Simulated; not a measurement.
# Ni2Sn2Nd, a composed functional: a self-consistent calculation at fixed positions

Program: an electronic-structure code (development build), plane waves with its own PAW datasets. The cell is a crystal's, with a point defect. It was generated, and needn't be a real material.

## Input

Lengths are in Å, energies in eV and positions fractional. Keys for the starting density, mixing and convergence are left out.

```yaml
crystal:
  lattice:
    - [0.102724, 4.397499, -0.014331]
    - [4.444227, 0.102724, -0.136207]
    - [2.429723, 2.266552, -5.047445]
  atoms:
    - { symbol: Ni, position: [0.361589, 0.374359, 0.249828] }
    - { symbol: Sn, position: [0.599315, 0.624052, 0.760928] }
    - { symbol: Nd, position: [0.972879, 0.000894, 0.966601] }
    - { symbol: Ni, position: [0.759601, 0.261338, 0.503117] }
    - { symbol: Sn, position: [0.25994, 0.755137, 0.494206] }
kpoints:
  mp_grid: { grid: [5, 5, 4], shift: [0.0, 0.5, 0.5] }
magnetization:
  spin_polarized: false
scf:
  occupations: { method: fermi_dirac }
  lower_state_search: standard
hamiltonian:
  pseudopotentials: { kind: paw }
  xc: { exchange: r2scan, correlation: pbesol }
basis:
  ecutwfc: 500
```

## Result

- Free energy: -31148.3140 eV per cell, -6229.6628 eV per atom (its zero depends on the PAW datasets)
- Energy extrapolated to zero smearing: -31148.1059 eV per cell
- Valence electrons: 78
- k-points at the start of the run: 50
- Spin: not polarised

Electrons near each atom are the smooth valence density's integral over a sphere (radii in Å: Ni 1.38, Sn 1.40, Nd 1.40). The spheres may overlap, only waves up to 11 Å⁻¹ are summed, and the values aren't ionic charges.

| Atom | Electrons |
|---|---|
| Ni 1 | 17.79 |
| Sn 2 | 12.73 |
| Nd 3 | 11.53 |
| Ni 4 | 17.64 |
| Sn 5 | 12.65 |

Long-wave Fourier components of the smooth valence density, as its integral over the cell times exp(-iG·r), in electrons:

| h k l | d, Å | Re | Im |
|---|---|---|---|
| 0 0 1 | 4.965 | -16.5 | -2.97 |
| 0 1 1 | 4.145 | -8.42 | 11.1 |
| 1 0 1 | 4.025 | -11.0 | 0.25 |
| 1 0 0 | 4.012 | -9.16 | 0.89 |
| 0 1 0 | 3.959 | -9.94 | -9.14 |
| 1 1 1 | 3.196 | 6.59 | 7.34 |
| 1 -1 0 | 3.051 | 6.34 | 3.68 |
| 1 1 2 | 2.748 | 26.2 | -4.65 |
| 0 1 2 | 2.735 | 17.2 | 0.21 |
| 1 0 2 | 2.649 | 19.4 | 13.3 |
| 1 -1 -1 | 2.647 | 26.2 | 5.38 |
| 1 0 -1 | 2.638 | 19.2 | -7.88 |
| 1 1 0 | 2.631 | 25.3 | 4.07 |
| 0 1 -1 | 2.577 | 18.8 | 0.88 |

This state isn't known to be the ground state.
